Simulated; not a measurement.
# SnCr, PBE: a self-consistent calculation at fixed positions

Program: an electronic-structure code (development build), plane waves with its own PAW datasets. The cell is a known structure type with other elements put in, then strained and with its atoms displaced. It was generated, and needn't be a real material.

## Input

Lengths are in Å, energies in eV and positions fractional. Keys for the starting density, mixing and convergence are left out.

```yaml
crystal:
  lattice:
    - [3.254979, -0.011739, 0.010048]
    - [-0.011739, 3.258088, -0.000259]
    - [0.010048, -0.000259, 3.223692]
  atoms:
    - { symbol: Sn, position: [0.986686, 0.152073, 0.031146] }
    - { symbol: Cr, position: [0.572507, 0.618199, 0.490453] }
kpoints:
  mp_grid: { grid: [6, 6, 6], shift: [0.0, 0.0, 0.5] }
magnetization:
  spin_polarized: false
scf:
  occupations: { method: fermi_dirac }
  lower_state_search: "off"
hamiltonian:
  pseudopotentials: { kind: paw }
  xc: pbe
basis:
  ecutwfc: 420
```

## Result

- Free energy: -9400.4889 eV per cell, -4700.2445 eV per atom (its zero depends on the PAW datasets)
- Energy extrapolated to zero smearing: -9400.4218 eV per cell
- Valence electrons: 28
- k-points at the start of the run: 108
- Spin: not polarised

Electrons near each atom are the smooth valence density's integral over a sphere (radii in Å: Sn 1.40, Cr 1.40). The spheres may overlap, only waves up to 11 Å⁻¹ are summed, and the values aren't ionic charges.

| Atom | Electrons |
|---|---|
| Sn 1 | 12.50 |
| Cr 2 | 13.39 |

Long-wave Fourier components of the smooth valence density, as its integral over the cell times exp(-iG·r), in electrons:

| h k l | d, Å | Re | Im |
|---|---|---|---|
| 0 1 0 | 3.258 | -2.28 | -0.44 |
| 1 0 0 | 3.255 | -0.19 | 5.14 |
| 0 0 1 | 3.224 | -1.34 | -2.30 |
| 1 -1 0 | 2.311 | 10.5 | 7.52 |
| 1 0 1 | 2.298 | 13.2 | -3.62 |
| 1 1 0 | 2.294 | 6.73 | -11.8 |
| 0 1 -1 | 2.292 | 9.73 | -9.69 |
| 0 1 1 | 2.291 | 8.38 | -10.4 |
| 1 0 -1 | 2.283 | 12.4 | -2.03 |
| 1 -1 1 | 1.882 | -2.62 | 1.47 |
| 1 -1 -1 | 1.874 | -4.39 | 3.10 |
| 1 1 1 | 1.873 | -0.28 | 1.42 |
| 1 1 -1 | 1.865 | 1.80 | 2.85 |
| 0 2 0 | 1.629 | -0.83 | -8.70 |

This state isn't known to be the ground state.
